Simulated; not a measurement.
# F4Na2V, a composed functional: a self-consistent calculation at fixed positions

Program: an electronic-structure code (development build), plane waves with its own PAW datasets. The cell is a known structure type with other elements put in, at an estimated volume. It was generated, and needn't be a real material.

## Input

Lengths are in Å, energies in eV and positions fractional. Keys for the starting density, mixing and convergence are left out.

```yaml
crystal:
  lattice:
    - [0.0, 3.81247696, 0.0]
    - [3.81247696, 0.0, 0.0]
    - [1.90623848, 1.90623848, -5.8515586]
  atoms:
    - { symbol: F, position: [0.0, 0.5, 0.0] }
    - { symbol: F, position: [0.5, 0.0, 0.0] }
    - { symbol: Na, position: [0.3569, 0.3569, 0.2862] }
    - { symbol: Na, position: [0.6431, 0.6431, 0.7138] }
    - { symbol: V, position: [0.0, 0.0, 0.0] }
    - { symbol: F, position: [0.1523, 0.1523, 0.6954] }
    - { symbol: F, position: [0.8477, 0.8477, 0.3046] }
kpoints:
  mp_grid: { grid: [5, 5, 3], shift: [0.5, 0.5, 0.0] }
magnetization:
  spin_polarized: false
scf:
  occupations: { method: fermi_dirac, width: 0.0786 }
  lower_state_search: "off"
hamiltonian:
  pseudopotentials: { kind: paw }
  xc: { exchange: { rpw86: 0.66, b88: 0.34 }, correlation: pbe }
basis:
  ecutwfc: 420
```

## Result

- Free energy: -9172.6689 eV per cell, -1310.3813 eV per atom (its zero depends on the PAW datasets)
- Energy extrapolated to zero smearing: -9172.6033 eV per cell
- Valence electrons: 59
- k-points at the start of the run: 24
- Spin: not polarised

Electrons near each atom are the smooth valence density's integral over a sphere (radii in Å: F 0.96, Na 1.40, V 1.40). The spheres may overlap, only waves up to 11 Å⁻¹ are summed, and the values aren't ionic charges.

| Atom | Electrons |
|---|---|
| F 1 | 6.82 |
| F 2 | 6.82 |
| Na 3 | 8.27 |
| Na 4 | 8.27 |
| V 5 | 14.17 |
| F 6 | 6.79 |
| F 7 | 6.79 |

Long-wave Fourier components of the smooth valence density, as its integral over the cell times exp(-iG·r), in electrons:

| h k l | d, Å | Re | Im |
|---|---|---|---|
| 0 0 1 | 5.852 | 16.4 | 0.00 |
| 0 1 0 | 3.625 | 7.44 | 0.00 |
| 0 1 1 | 3.625 | 7.44 | 0.00 |
| 1 0 0 | 3.625 | 7.44 | 0.00 |
| 1 0 1 | 3.625 | 7.44 | 0.00 |
| 0 0 2 | 2.926 | -1.13 | 0.00 |
| 0 1 2 | 2.727 | 9.32 | 0.00 |
| 0 1 -1 | 2.727 | 9.31 | 0.00 |
| 1 0 2 | 2.727 | 9.32 | 0.00 |
| 1 0 -1 | 2.727 | 9.31 | 0.00 |
| 1 1 1 | 2.696 | 20.5 | 0.00 |
| 1 -1 0 | 2.696 | 20.5 | 0.00 |
| 1 1 0 | 2.449 | -8.47 | 0.00 |
| 1 1 2 | 2.449 | -8.47 | 0.00 |

This state isn't known to be the ground state.
